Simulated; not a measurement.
# F6PtSn, r2SCAN: a self-consistent calculation at fixed positions

Program: an electronic-structure code (development build), plane waves with its own PAW datasets. The cell is a known structure type with other elements put in, then strained and with its atoms displaced. It was generated, and needn't be a real material.

## Input

Lengths are in Å, energies in eV and positions fractional. Keys for the starting density, mixing and convergence are left out.

```yaml
crystal:
  lattice:
    - [2.481263, 4.358153, 0.109619]
    - [-2.640444, 4.450057, 0.174157]
    - [-2.645338, 1.661108, 4.569952]
  atoms:
    - { symbol: F, position: [0.414776, 0.561995, 0.251157] }
    - { symbol: F, position: [0.003863, 0.186581, 0.247214] }
    - { symbol: F, position: [0.814274, 0.771252, 0.249413] }
    - { symbol: F, position: [0.577206, 0.434873, 0.74976] }
    - { symbol: F, position: [0.960372, 0.848306, 0.746985] }
    - { symbol: F, position: [0.185744, 0.217897, 0.758354] }
    - { symbol: Pt, position: [0.510599, 0.002125, 0.519097] }
    - { symbol: Sn, position: [0.994967, 0.988194, 0.006141] }
kpoints:
  mp_grid: { grid: [4, 5, 4], shift: [0.0, 0.5, 0.0] }
magnetization:
  spin_polarized: false
scf:
  occupations: { method: fermi_dirac }
  lower_state_search: "off"
hamiltonian:
  pseudopotentials: { kind: paw }
  xc: r2scan
basis:
  ecutwfc: 500
```

## Result

- Free energy: -23430.2566 eV per cell, -2928.7821 eV per atom (its zero depends on the PAW datasets)
- Energy extrapolated to zero smearing: -23430.1329 eV per cell
- Valence electrons: 74
- k-points at the start of the run: 42
- Spin: not polarised

Electrons near each atom are the smooth valence density's integral over a sphere (radii in Å: F 0.96, Pt 1.40, Sn 1.40). The spheres may overlap, only waves up to 11 Å⁻¹ are summed, and the values aren't ionic charges.

| Atom | Electrons |
|---|---|
| F 1 | 6.77 |
| F 2 | 6.70 |
| F 3 | 6.84 |
| F 4 | 6.75 |
| F 5 | 6.76 |
| F 6 | 6.79 |
| Pt 7 | 16.38 |
| Sn 8 | 13.50 |

Long-wave Fourier components of the smooth valence density, as its integral over the cell times exp(-iG·r), in electrons:

| h k l | d, Å | Re | Im |
|---|---|---|---|
| 0 0 1 | 4.482 | -3.22 | 1.23 |
| 0 1 1 | 4.330 | 2.94 | 3.29 |
| 1 0 0 | 4.160 | 2.79 | 2.32 |
| 1 1 0 | 4.101 | 2.83 | 2.15 |
| 1 1 1 | 3.792 | 18.1 | -2.04 |
| 0 1 0 | 3.646 | 18.3 | -0.20 |
| 1 0 -1 | 3.638 | 18.1 | 1.40 |
| 0 1 2 | 2.764 | 20.5 | -2.08 |
| 1 0 1 | 2.677 | 20.0 | -2.39 |
| 1 1 -1 | 2.591 | 18.8 | 0.87 |
| 1 2 1 | 2.582 | 3.85 | -0.51 |
| 1 -1 -1 | 2.559 | 3.22 | -1.18 |
| 2 1 0 | 2.506 | 1.99 | -0.88 |
| 1 1 2 | 2.363 | -5.98 | 2.27 |

This state isn't known to be the ground state.
